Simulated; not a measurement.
# Fe2C2O6, a composed functional: a self-consistent calculation at fixed positions

Program: an electronic-structure code (development build), plane waves with its own PAW datasets. The cell matches entry 9015685 of the Crystallography Open Database, at 1.001 times its volume per atom.

## Input

Lengths are in Å, energies in eV and positions fractional. Keys for the starting density, mixing and convergence are left out.

```yaml
crystal:
  lattice:
    - [2.17239176, 1.25423486, 4.16738069]
    - [-2.17239176, 1.25423486, 4.16738069]
    - [0.0, -2.50845971, 4.16738069]
  atoms:
    - { symbol: Fe, position: [0.0, 0.0, 0.0] }
    - { symbol: Fe, position: [0.5, 0.5, 0.5] }
    - { symbol: C, position: [0.25, 0.25, 0.25] }
    - { symbol: C, position: [0.75, 0.75, 0.75] }
    - { symbol: O, position: [0.5401, 0.9599, 0.25] }
    - { symbol: O, position: [0.25, 0.5401, 0.9599] }
    - { symbol: O, position: [0.9599, 0.25, 0.5401] }
    - { symbol: O, position: [0.4599, 0.0401, 0.75] }
    - { symbol: O, position: [0.75, 0.4599, 0.0401] }
    - { symbol: O, position: [0.0401, 0.75, 0.4599] }
kpoints:
  mp_grid: { grid: [5, 5, 5], shift: [0.0, 0.0, 0.0] }
magnetization:
  spin_polarized: false
scf:
  occupations: { method: cold, width: 0.0212 }
  lower_state_search: "off"
hamiltonian:
  pseudopotentials: { kind: paw }
  xc: { exchange: { rpbe: 0.12, pbe: 0.88 }, correlation: pbe }
basis:
  ecutwfc: 420
```

## Result

- Free energy: -12863.3135 eV per cell, -1286.3313 eV per atom (its zero depends on the PAW datasets)
- Energy extrapolated to zero smearing: -12863.3135 eV per cell
- Valence electrons: 76
- k-points at the start of the run: 19
- Spin: not polarised

Electrons near each atom are the smooth valence density's integral over a sphere (radii in Å: Fe 1.40, C 1.06, O 0.95). The spheres may overlap, only waves up to 11 Å⁻¹ are summed, and the values aren't ionic charges.

| Atom | Electrons |
|---|---|
| Fe 1 | 17.63 |
| Fe 2 | 17.63 |
| C 3 | 6.35 |
| C 4 | 6.35 |
| O 5 | 6.15 |
| O 6 | 6.15 |
| O 7 | 6.15 |
| O 8 | 6.15 |
| O 9 | 6.15 |
| O 10 | 6.15 |

Long-wave Fourier components of the smooth valence density, as its integral over the cell times exp(-iG·r), in electrons:

| h k l | d, Å | Re | Im |
|---|---|---|---|
| 0 1 1 | 3.224 | 14.7 | 0.00 |
| 1 0 1 | 3.224 | 14.7 | 0.00 |
| 1 1 0 | 3.224 | 14.7 | 0.00 |
| 1 1 2 | 2.404 | 26.7 | 0.00 |
| 1 2 1 | 2.404 | 26.7 | 0.00 |
| 2 1 1 | 2.404 | 26.7 | 0.00 |
| 0 1 -1 | 2.172 | 11.6 | 0.00 |
| 1 0 -1 | 2.172 | 11.6 | 0.00 |
| 1 -1 0 | 2.172 | 11.6 | 0.00 |
| 2 2 2 | 2.084 | -4.07 | 0.00 |
| 0 1 2 | 1.926 | -14.0 | 0.00 |
| 0 2 1 | 1.926 | 14.0 | 0.00 |
| 1 0 2 | 1.926 | 14.0 | 0.00 |
| 2 0 1 | 1.926 | -14.0 | 0.00 |

This state isn't known to be the ground state.
